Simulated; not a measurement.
# ScSe, a composed functional: a self-consistent calculation at fixed positions

Program: an electronic-structure code (development build), plane waves with its own PAW datasets. The cell is a known structure type with other elements put in, then strained and with its atoms displaced. It was generated, and needn't be a real material.

## Input

Lengths are in Å, energies in eV and positions fractional. Keys for the starting density, mixing and convergence are left out.

```yaml
crystal:
  lattice:
    - [0.044075, 2.700185, 2.873313]
    - [2.763647, 0.135196, 2.782192]
    - [2.764597, 2.610014, 0.134246]
  atoms:
    - { symbol: Sc, position: [0.998243, 0.058918, 0.956437] }
    - { symbol: Se, position: [0.489041, 0.525764, 0.463812] }
kpoints:
  mp_grid: { grid: [6, 6, 6], shift: [0.5, 0.5, 0.5] }
magnetization:
  spin_polarized: false
scf:
  occupations: { method: fermi_dirac }
  lower_state_search: "off"
hamiltonian:
  pseudopotentials: { kind: paw }
  xc: { exchange: r2scan, correlation: pbe }
basis:
  ecutwfc: 500
```

## Result

- Free energy: -7621.7969 eV per cell, -3810.8985 eV per atom (its zero depends on the PAW datasets)
- Energy extrapolated to zero smearing: -7621.7806 eV per cell
- Valence electrons: 27
- k-points at the start of the run: 108
- Spin: not polarised

Electrons near each atom are the smooth valence density's integral over a sphere (radii in Å: Sc 1.40, Se 1.40). The spheres may overlap, only waves up to 11 Å⁻¹ are summed, and the values aren't ionic charges.

| Atom | Electrons |
|---|---|
| Sc 1 | 9.64 |
| Se 2 | 15.39 |

Long-wave Fourier components of the smooth valence density, as the integral over the cell of the density times exp(-iG·r), in electrons:

| h k l | d, Å | Re | Im |
|---|---|---|---|
| 1 1 1 | 3.231 | -4.69 | -2.14 |
| 1 0 0 | 3.163 | -4.70 | -0.71 |
| 0 0 1 | 3.021 | -4.61 | -0.76 |
| 0 1 0 | 3.017 | -4.94 | -0.55 |
| 1 1 0 | 2.753 | 15.7 | -3.03 |
| 0 1 1 | 2.742 | 16.1 | 0.10 |
| 1 0 1 | 2.580 | 14.6 | 4.38 |
| 2 1 1 | 1.967 | 11.4 | 1.25 |
| 1 2 1 | 1.957 | 11.2 | -1.95 |
| 1 0 -1 | 1.929 | 11.1 | -2.19 |
| 1 1 2 | 1.894 | 10.5 | 3.30 |
| 1 -1 0 | 1.864 | 10.4 | 3.01 |
| 0 1 -1 | 1.808 | 9.24 | -4.74 |
| 2 2 1 | 1.700 | -3.60 | -1.62 |

This state isn't known to be the ground state.
